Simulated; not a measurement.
# Pr4Sn2Zn10, r2SCAN: a self-consistent calculation at fixed positions

Program: an electronic-structure code (development build), plane waves with its own PAW datasets. The cell matches entry 4335664 of the Crystallography Open Database, at 0.997 times its volume per atom.

## Input

Lengths are in Å, energies in eV and positions fractional. Keys for the starting density, mixing and convergence are left out.

```yaml
crystal:
  lattice:
    - [2.23550129, 8.27349257, 0.0]
    - [2.23550129, -8.27349257, 0.0]
    - [0.0, 0.0, -9.06537829]
  atoms:
    - { symbol: Pr, position: [0.79501, 0.20499, 0.75] }
    - { symbol: Pr, position: [0.20499, 0.79501, 0.25] }
    - { symbol: Pr, position: [0.0, 0.0, 0.0] }
    - { symbol: Pr, position: [0.0, 0.0, 0.5] }
    - { symbol: Sn, position: [0.44456, 0.55544, 0.75] }
    - { symbol: Sn, position: [0.55544, 0.44456, 0.25] }
    - { symbol: Zn, position: [0.18568, 0.81432, 0.89143] }
    - { symbol: Zn, position: [0.81432, 0.18568, 0.39143] }
    - { symbol: Zn, position: [0.81432, 0.18568, 0.10857] }
    - { symbol: Zn, position: [0.18568, 0.81432, 0.60857] }
    - { symbol: Zn, position: [0.34375, 0.65625, 0.98334] }
    - { symbol: Zn, position: [0.65625, 0.34375, 0.48334] }
    - { symbol: Zn, position: [0.65625, 0.34375, 0.01666] }
    - { symbol: Zn, position: [0.34375, 0.65625, 0.51666] }
    - { symbol: Zn, position: [0.6043, 0.3957, 0.75] }
    - { symbol: Zn, position: [0.3957, 0.6043, 0.25] }
kpoints:
  mp_grid: { grid: [4, 4, 2], shift: [0.5, 0.5, 0.0] }
magnetization:
  spin_polarized: false
scf:
  occupations: { method: gaussian, width: 0.019 }
  lower_state_search: standard
hamiltonian:
  pseudopotentials: { kind: paw }
  xc: r2scan
basis:
  ecutwfc: 500
```

## Result

- Free energy: -73130.1961 eV per cell, -4570.6373 eV per atom (its zero depends on the PAW datasets)
- Energy extrapolated to zero smearing: -73130.1825 eV per cell
- Valence electrons: 200
- k-points at the start of the run: 12
- Spin: not polarised

Electrons near each atom are the smooth valence density's integral over a sphere (radii in Å: Pr 1.40, Sn 1.40, Zn 1.40). The spheres may overlap, only waves up to 11 Å⁻¹ are summed, and the values aren't ionic charges.

| Atom | Electrons |
|---|---|
| Pr 1 | 10.44 |
| Pr 2 | 10.44 |
| Pr 3 | 10.33 |
| Pr 4 | 10.33 |
| Sn 5 | 12.47 |
| Sn 6 | 12.47 |
| Zn 7 | 11.38 |
| Zn 8 | 11.38 |
| Zn 9 | 11.38 |
| Zn 10 | 11.38 |
| Zn 11 | 11.41 |
| Zn 12 | 11.41 |
| Zn 13 | 11.41 |
| Zn 14 | 11.41 |
| Zn 15 | 11.26 |
| Zn 16 | 11.26 |

Long-wave Fourier components of the smooth valence density, as its integral over the cell times exp(-iG·r), in electrons:

| h k l | d, Å | Re | Im |
|---|---|---|---|
| 1 -1 0 | 8.274 | -19.7 | 0.00 |
| 1 -1 1 | 6.111 | 10.1 | 0.00 |
| 1 -1 -1 | 6.111 | -10.1 | 0.00 |
| 0 0 2 | 4.533 | 6.05 | 0.00 |
| 0 1 0 | 4.316 | -20.9 | 0.00 |
| 1 0 0 | 4.316 | -20.9 | 0.00 |
| 2 -2 0 | 4.137 | -20.2 | 0.00 |
| 1 -1 2 | 3.975 | -12.0 | 0.00 |
| 1 -1 -2 | 3.975 | -12.0 | 0.00 |
| 0 1 1 | 3.897 | -6.20 | 0.00 |
| 0 1 -1 | 3.897 | 6.20 | 0.00 |
| 1 0 1 | 3.897 | 6.20 | 0.00 |
| 1 0 -1 | 3.897 | -6.20 | 0.00 |
| 2 -2 1 | 3.763 | -17.7 | 0.00 |

This state isn't known to be the ground state.
